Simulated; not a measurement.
# As4Mn4Rb4, PBE: a self-consistent calculation at fixed positions

Program: an electronic-structure code (development build), plane waves with its own PAW datasets. The cell is a crystal's, with a point defect. It was generated, and needn't be a real material.

## Input

Lengths are in Å, energies in eV and positions fractional. Keys for the starting density, mixing and convergence are left out.

```yaml
crystal:
  lattice:
    - [8.770449, -0.018637, -0.081704]
    - [-0.009319, 4.374487, 0.010996]
    - [-0.074871, 0.020153, 7.934533]
  atoms:
    - { symbol: As, position: [0.000917, 0.500261, 0.190815] }
    - { symbol: As, position: [0.501089, 0.518555, 0.197047] }
    - { symbol: As, position: [0.252718, 0.994422, 0.806009] }
    - { symbol: As, position: [0.750182, 0.001517, 0.811645] }
    - { symbol: Mn, position: [0.996962, 0.994068, 0.998888] }
    - { symbol: Rb, position: [0.498887, 0.993516, 0.005329] }
    - { symbol: Mn, position: [0.250862, 0.501281, 0.005768] }
    - { symbol: Mn, position: [0.748945, 0.498193, 0.010615] }
    - { symbol: Rb, position: [0.003114, 0.499968, 0.640226] }
    - { symbol: Rb, position: [0.498987, 0.48533, 0.646483] }
    - { symbol: Mn, position: [0.248826, 0.004135, 0.354493] }
    - { symbol: Rb, position: [0.742938, 0.001027, 0.351688] }
kpoints:
  mp_grid: { grid: [2, 4, 3], shift: [0.0, 0.0, 0.5] }
magnetization:
  spin_polarized: false
scf:
  occupations: { method: fermi_dirac }
  lower_state_search: "off"
hamiltonian:
  pseudopotentials: { kind: paw }
  xc: pbe
basis:
  ecutwfc: 420
```

## Result

- Free energy: -48078.3366 eV per cell, -4006.5280 eV per atom (its zero depends on the PAW datasets)
- Energy extrapolated to zero smearing: -48077.8591 eV per cell
- Valence electrons: 156
- k-points at the start of the run: 14
- Spin: not polarised

Electrons near each atom are the smooth valence density's integral over a sphere (radii in Å: As 1.40, Mn 1.40, Rb 1.40). The spheres may overlap, only waves up to 11 Å⁻¹ are summed, and the values aren't ionic charges.

| Atom | Electrons |
|---|---|
| As 1 | 13.96 |
| As 2 | 14.08 |
| As 3 | 14.01 |
| As 4 | 14.07 |
| Mn 5 | 14.11 |
| Rb 6 | 7.86 |
| Mn 7 | 14.13 |
| Mn 8 | 14.20 |
| Rb 9 | 7.50 |
| Rb 10 | 7.51 |
| Mn 11 | 13.72 |
| Rb 12 | 7.51 |

Long-wave Fourier components of the smooth valence density, as the integral over the cell of the density times exp(-iG·r), in electrons:

| h k l | d, Å | Re | Im |
|---|---|---|---|
| 1 0 0 | 8.769 | 5.55 | -6.28 |
| 0 0 1 | 7.933 | 47.2 | -6.95 |
| 1 0 -1 | 5.939 | 10.8 | 4.41 |
| 1 0 1 | 5.829 | 2.23 | 5.27 |
| 2 0 0 | 4.385 | -12.7 | -0.16 |
| 0 1 0 | 4.374 | 0.13 | 1.51 |
| 0 0 2 | 3.967 | -1.42 | 4.07 |
| 1 -1 0 | 3.921 | 5.67 | -5.41 |
| 1 1 0 | 3.908 | 6.58 | -6.64 |
| 2 0 -1 | 3.868 | -2.09 | 21.3 |
| 0 1 1 | 3.839 | -8.54 | 24.0 |
| 0 1 -1 | 3.823 | -10.8 | -20.6 |
| 2 0 1 | 3.807 | -4.20 | -19.1 |
| 1 0 -2 | 3.640 | 1.20 | 2.57 |

This state isn't known to be the ground state. Spin polarisation was switched off, and a magnetic state may lie much lower.
